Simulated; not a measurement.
# O2Mn, r2SCANh: a self-consistent calculation at fixed positions

Program: an electronic-structure code (development build), plane waves with its own PAW datasets. The cell is a crystal's, with a point defect. It was generated, and needn't be a real material.

## Input

Lengths are in Å, energies in eV and positions fractional. Keys for the starting density, mixing and convergence are left out.

```yaml
crystal:
  lattice:
    - [-0.000535, 2.901273, 0.003105]
    - [2.864708, -1.451163, -0.0228]
    - [-0.53937, -1.456301, -5.337835]
  atoms:
    - { symbol: O, position: [0.510106, 0.795558, 0.194783] }
    - { symbol: O, position: [0.495356, 0.230775, 0.782425] }
    - { symbol: Mn, position: [0.006273, 0.994086, 0.998798], spin: 4.5 }
kpoints:
  mp_grid: { grid: [4, 4, 2], shift: [0, 0, 0] }
magnetization:
  spin_polarized: true
scf:
  occupations: { method: cold, width: 0.1401 }
hamiltonian:
  pseudopotentials: { kind: paw }
  xc: r2scanh
basis:
  ecutwfc: 500
```

## Result

The hybrid ran on the mesh above. Its free energy and density were then corrected to a 7×6×4 mesh, by adding the change that an r2SCAN run showed between the two meshes.

- Free energy: -5038.8326 eV per cell, -1679.6109 eV per atom (its zero depends on the PAW datasets)
- Valence electrons: 27
- k-points at the start of the run: 20
- Spin: collinear
- Total spin moment of the cell: about 3.0 μB

Electrons near each atom are the smooth valence density's integral over a sphere (radii in Å: O 0.95, Mn 1.40). The spheres may overlap, only waves up to 11 Å⁻¹ are summed, and the values aren't ionic charges. The spin moments are the program's own, from other spheres that don't overlap.

| Atom | Electrons | Spin moment, μB |
|---|---|---|
| O 1 | 5.62 | -0.12 |
| O 2 | 5.50 | -0.50 |
| Mn 3 | 14.71 | 3.13 |

Long-wave Fourier components of the smooth valence density, as its integral over the cell times exp(-iG·r), in electrons:

| h k l | d, Å | Re | Im |
|---|---|---|---|
| 0 0 1 | 5.340 | 15.7 | 0.27 |
| 0 1 0 | 2.852 | 11.6 | 0.24 |
| 0 0 2 | 2.670 | 2.70 | -0.85 |
| 0 1 -1 | 2.619 | 2.31 | 1.42 |
| 1 0 -1 | 2.539 | 6.61 | -0.28 |
| 1 -1 0 | 2.538 | 7.83 | -0.69 |
| 1 -1 -1 | 2.491 | 1.34 | -0.73 |
| 1 0 0 | 2.488 | 1.32 | -0.20 |
| 0 1 1 | 2.424 | 16.4 | 0.32 |
| 1 0 -2 | 2.137 | 13.1 | -1.33 |
| 1 -1 1 | 2.134 | 13.7 | 0.29 |
| 1 -1 -2 | 2.054 | 5.23 | -0.55 |
| 1 0 1 | 2.049 | 6.21 | -0.29 |
| 0 1 -2 | 2.047 | 3.52 | 1.09 |

This state isn't known to be the ground state.
